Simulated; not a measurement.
# Zn2Br4, r2SCAN: a self-consistent calculation at fixed positions

Program: an electronic-structure code (development build), plane waves with its own PAW datasets. The cell is a crystal's, with a point defect. It was generated, and needn't be a real material.

## Input

Lengths are in Å, energies in eV and positions fractional. Keys for the starting density, mixing and convergence are left out.

```yaml
crystal:
  lattice:
    - [5.749895, 3.313752, -0.019086]
    - [-1.939758, 3.353808, 0.017099]
    - [-0.029727, 0.015279, 6.268148]
  atoms:
    - { symbol: Zn, position: [0.997082, 0.996567, 0.005752] }
    - { symbol: Br, position: [0.499219, 0.490474, 0.987085] }
    - { symbol: Zn, position: [0.159478, 0.518789, 0.231573] }
    - { symbol: Br, position: [0.675179, 0.002258, 0.239879] }
    - { symbol: Br, position: [0.335855, 0.994165, 0.759839] }
    - { symbol: Br, position: [0.823521, 0.514772, 0.728468] }
kpoints:
  mp_grid: { grid: [3, 5, 3], shift: [0.0, 0.0, 0.0] }
magnetization:
  spin_polarized: false
scf:
  occupations: { method: fermi_dirac, width: 0.0554 }
  lower_state_search: "off"
hamiltonian:
  pseudopotentials: { kind: paw }
  xc: r2scan
total_charge: 2
basis:
  ecutwfc: 500
```

## Result

- Free energy: -17829.2646 eV per cell, -2971.5441 eV per atom (its zero depends on the PAW datasets)
- Energy extrapolated to zero smearing: -17829.2354 eV per cell
- Valence electrons: 50
- k-points at the start of the run: 23
- Spin: not polarised

Electrons near each atom are the smooth valence density's integral over a sphere (radii in Å: Zn 1.40, Br 1.40). The spheres may overlap, only waves up to 11 Å⁻¹ are summed, and the values aren't ionic charges.

| Atom | Electrons |
|---|---|
| Zn 1 | 10.81 |
| Br 2 | 5.79 |
| Zn 3 | 10.72 |
| Br 4 | 5.79 |
| Br 5 | 5.79 |
| Br 6 | 5.83 |

Long-wave Fourier components of the smooth valence density, as its integral over the cell times exp(-iG·r), in electrons:

| h k l | d, Å | Re | Im |
|---|---|---|---|
| 1 0 0 | 6.636 | 8.11 | -3.48 |
| 0 0 1 | 6.268 | 17.4 | -4.94 |
| 1 0 -1 | 4.570 | 9.88 | 2.72 |
| 1 0 1 | 4.544 | 1.13 | -5.66 |
| 0 1 0 | 3.874 | 0.18 | 1.57 |
| 1 -1 0 | 3.348 | 1.84 | 3.64 |
| 1 1 0 | 3.344 | 3.38 | 5.75 |
| 2 0 0 | 3.318 | 2.85 | -4.75 |
| 0 1 1 | 3.309 | 5.97 | 4.97 |
| 0 1 -1 | 3.283 | 4.78 | -4.73 |
| 0 0 2 | 3.134 | -5.68 | -3.16 |
| 1 -1 -1 | 2.966 | -3.34 | -2.98 |
| 1 1 1 | 2.956 | 24.9 | 3.67 |
| 1 1 -1 | 2.944 | -4.00 | -0.18 |

This state isn't known to be the ground state.
